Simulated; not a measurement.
# SeTh, a composed functional: a self-consistent calculation at fixed positions

Program: an electronic-structure code (development build), plane waves with its own PAW datasets. The cell is a known structure type with other elements put in, at an estimated volume. It was generated, and needn't be a real material.

## Input

Lengths are in Å, energies in eV and positions fractional. Keys for the starting density, mixing and convergence are left out.

```yaml
crystal:
  lattice:
    - [0.0, 2.937694, 2.937694]
    - [2.937694, 0.0, 2.937694]
    - [2.937694, 2.937694, 0.0]
  atoms:
    - { symbol: Se, position: [0.5, 0.5, 0.5] }
    - { symbol: Th, position: [0.0, 0.0, 0.0] }
kpoints:
  mp_grid: { grid: [5, 5, 5], shift: [0.0, 0.0, 0.0] }
magnetization:
  spin_polarized: false
scf:
  occupations: { method: fermi_dirac }
  lower_state_search: "off"
hamiltonian:
  pseudopotentials: { kind: paw }
  xc: { exchange: { rpw86: 0.35, b88: 0.65 }, correlation: pbe }
basis:
  ecutwfc: 420
```

## Result

- Free energy: -18791.5864 eV per cell, -9395.7932 eV per atom (its zero depends on the PAW datasets)
- Energy extrapolated to zero smearing: -18791.5524 eV per cell
- Valence electrons: 28
- k-points at the start of the run: 10
- Spin: not polarised

Electrons near each atom are the smooth valence density's integral over a sphere (radii in Å: Se 1.40, Th 1.40). The spheres may overlap, only waves up to 11 Å⁻¹ are summed, and the values aren't ionic charges.

| Atom | Electrons |
|---|---|
| Se 1 | 15.36 |
| Th 2 | 8.67 |

Long-wave Fourier components of the smooth valence density, as its integral over the cell times exp(-iG·r), in electrons:

| h k l | d, Å | Re | Im |
|---|---|---|---|
| 0 0 1 | 3.392 | -6.94 | 0.00 |
| 0 1 0 | 3.392 | -6.94 | 0.00 |
| 1 0 0 | 3.392 | -6.94 | 0.00 |
| 1 1 1 | 3.392 | -6.94 | 0.00 |
| 0 1 1 | 2.938 | 14.4 | 0.00 |
| 1 0 1 | 2.938 | 14.4 | 0.00 |
| 1 1 0 | 2.938 | 14.4 | 0.00 |
| 0 1 -1 | 2.077 | 9.36 | 0.00 |
| 1 0 -1 | 2.077 | 9.36 | 0.00 |
| 1 1 2 | 2.077 | 9.36 | 0.00 |
| 1 2 1 | 2.077 | 9.36 | 0.00 |
| 1 -1 0 | 2.077 | 9.36 | 0.00 |
| 2 1 1 | 2.077 | 9.36 | 0.00 |
| 0 1 2 | 1.772 | -6.36 | 0.00 |

This state isn't known to be the ground state.
